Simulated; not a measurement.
# Zn4Pr2, PBE: a self-consistent calculation at fixed positions

Program: an electronic-structure code (development build), plane waves with its own PAW datasets. The cell is a known structure type with other elements put in, at an estimated volume. It was generated, and needn't be a real material.

## Input

Lengths are in Å, energies in eV and positions fractional. Keys for the starting density, mixing and convergence are left out.

```yaml
crystal:
  lattice:
    - [-2.298074, 3.703313, 3.776799]
    - [4.596147, 0.0, 0.0]
    - [2.298074, 3.703313, -3.776799]
  atoms:
    - { symbol: Zn, position: [0.21, 0.159, 0.892] }
    - { symbol: Zn, position: [0.608, 0.159, 0.29] }
    - { symbol: Zn, position: [0.79, 0.841, 0.108] }
    - { symbol: Zn, position: [0.392, 0.841, 0.71] }
    - { symbol: Pr, position: [0.797, 0.547, 0.703] }
    - { symbol: Pr, position: [0.203, 0.453, 0.297] }
kpoints:
  mp_grid: { grid: [4, 5, 4], shift: [0.5, 0.0, 0.5] }
magnetization:
  spin_polarized: false
scf:
  occupations: { method: fermi_dirac, width: 0.0618 }
  lower_state_search: "off"
hamiltonian:
  pseudopotentials: { kind: paw }
  xc: pbe
basis:
  ecutwfc: 420
```

## Result

- Free energy: -27145.9094 eV per cell, -4524.3182 eV per atom (its zero depends on the PAW datasets)
- Energy extrapolated to zero smearing: -27145.7068 eV per cell
- Valence electrons: 74
- k-points at the start of the run: 26
- Spin: not polarised

Electrons near each atom are the smooth valence density's integral over a sphere (radii in Å: Zn 1.40, Pr 1.40). The spheres may overlap, only waves up to 11 Å⁻¹ are summed, and the values aren't ionic charges.

| Atom | Electrons |
|---|---|
| Zn 1 | 11.30 |
| Zn 2 | 11.30 |
| Zn 3 | 11.30 |
| Zn 4 | 11.30 |
| Pr 5 | 10.42 |
| Pr 6 | 10.42 |

Long-wave Fourier components of the smooth valence density, as its integral over the cell times exp(-iG·r), in electrons:

| h k l | d, Å | Re | Im |
|---|---|---|---|
| 1 0 0 | 5.288 | -5.65 | 0.00 |
| 0 0 1 | 5.288 | 5.65 | 0.00 |
| 0 1 0 | 3.926 | 6.23 | 0.00 |
| 1 -1 -1 | 3.926 | 6.23 | 0.00 |
| 1 0 -1 | 3.777 | -3.42 | 0.00 |
| 1 0 1 | 3.703 | 15.7 | 0.00 |
| 0 1 -1 | 2.715 | 14.4 | 0.00 |
| 1 1 0 | 2.715 | -14.4 | 0.00 |
| 2 -1 -1 | 2.715 | -14.4 | 0.00 |
| 1 -1 -2 | 2.715 | 14.4 | 0.00 |
| 2 -1 0 | 2.694 | 22.7 | 0.00 |
| 0 1 2 | 2.694 | 22.7 | 0.00 |
| 1 1 1 | 2.694 | 22.7 | 0.00 |
| 1 -1 1 | 2.694 | 22.7 | 0.00 |

This state isn't known to be the ground state.
